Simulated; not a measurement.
# PdCNCl, r2SCAN: a self-consistent calculation at fixed positions

Program: an electronic-structure code (development build), plane waves with its own PAW datasets. The system is an isolated atom, molecule or cluster in a periodic box.

## Input

Lengths are in Å, energies in eV and positions fractional. Keys for the starting density, mixing and convergence are left out.

```yaml
crystal:
  lattice:
    - [13.493657, 0.0, 0.0]
    - [0.0, 17.168865, 0.0]
    - [0.0, 0.0, 14.064026]
  atoms:
    - { symbol: Pd, position: [0.508354137, 0.520916224, 0.484895036] }
    - { symbol: C, position: [0.468605721, 0.410898531, 0.543750593] }
    - { symbol: "N", position: [0.442306584, 0.347625398, 0.575631229] }
    - { symbol: Cl, position: [0.557693416, 0.652374602, 0.424368771] }
kpoints:
  mp_grid: { grid: [1, 1, 1], shift: [0.0, 0.0, 0.0] }
magnetization:
  spin_polarized: false
scf:
  occupations: { method: fermi_dirac, width: 0.0259 }
  lower_state_search: "off"
hamiltonian:
  pseudopotentials: { kind: paw }
  xc: r2scan
basis:
  ecutwfc: 500
```

## Result

- Free energy: -8700.8991 eV per cell, -2175.2248 eV per atom (its zero depends on the PAW datasets)
- Energy extrapolated to zero smearing: -8700.8832 eV per cell
- Valence electrons: 34
- k-points at the start of the run: 1
- Spin: not polarised

Electrons near each atom are the smooth valence density's integral over a sphere (radii in Å: Pd 1.40, C 1.06, N 1.02, Cl 1.28). The spheres may overlap, only waves up to 11 Å⁻¹ are summed, and the values aren't ionic charges.

| Atom | Electrons |
|---|---|
| Pd 1 | 16.83 |
| C 2 | 4.30 |
| N 3 | 5.03 |
| Cl 4 | 6.08 |

Long-wave Fourier components of the smooth valence density, as its integral over the cell times exp(-iG·r), in electrons:

| h k l | d, Å | Re | Im |
|---|---|---|---|
| 0 1 0 | 17.169 | -27.5 | 1.74 |
| 0 0 1 | 14.064 | -31.6 | -1.41 |
| 1 0 0 | 13.494 | -32.2 | 0.79 |
| 0 1 1 | 10.880 | 31.1 | -0.37 |
| 0 1 -1 | 10.880 | 20.7 | -2.73 |
| 1 1 0 | 10.609 | 22.3 | -2.20 |
| 1 -1 0 | 10.609 | 30.2 | 0.96 |
| 1 0 1 | 9.737 | 32.2 | 0.60 |
| 1 0 -1 | 9.737 | 27.8 | -2.02 |
| 0 2 0 | 8.584 | 13.7 | -2.56 |
| 1 1 1 | 8.470 | -27.4 | 0.99 |
| 1 1 -1 | 8.470 | -15.2 | 3.00 |
| 1 -1 1 | 8.470 | -24.8 | -2.09 |
| 1 -1 -1 | 8.470 | -31.7 | 0.39 |

This state isn't known to be the ground state.
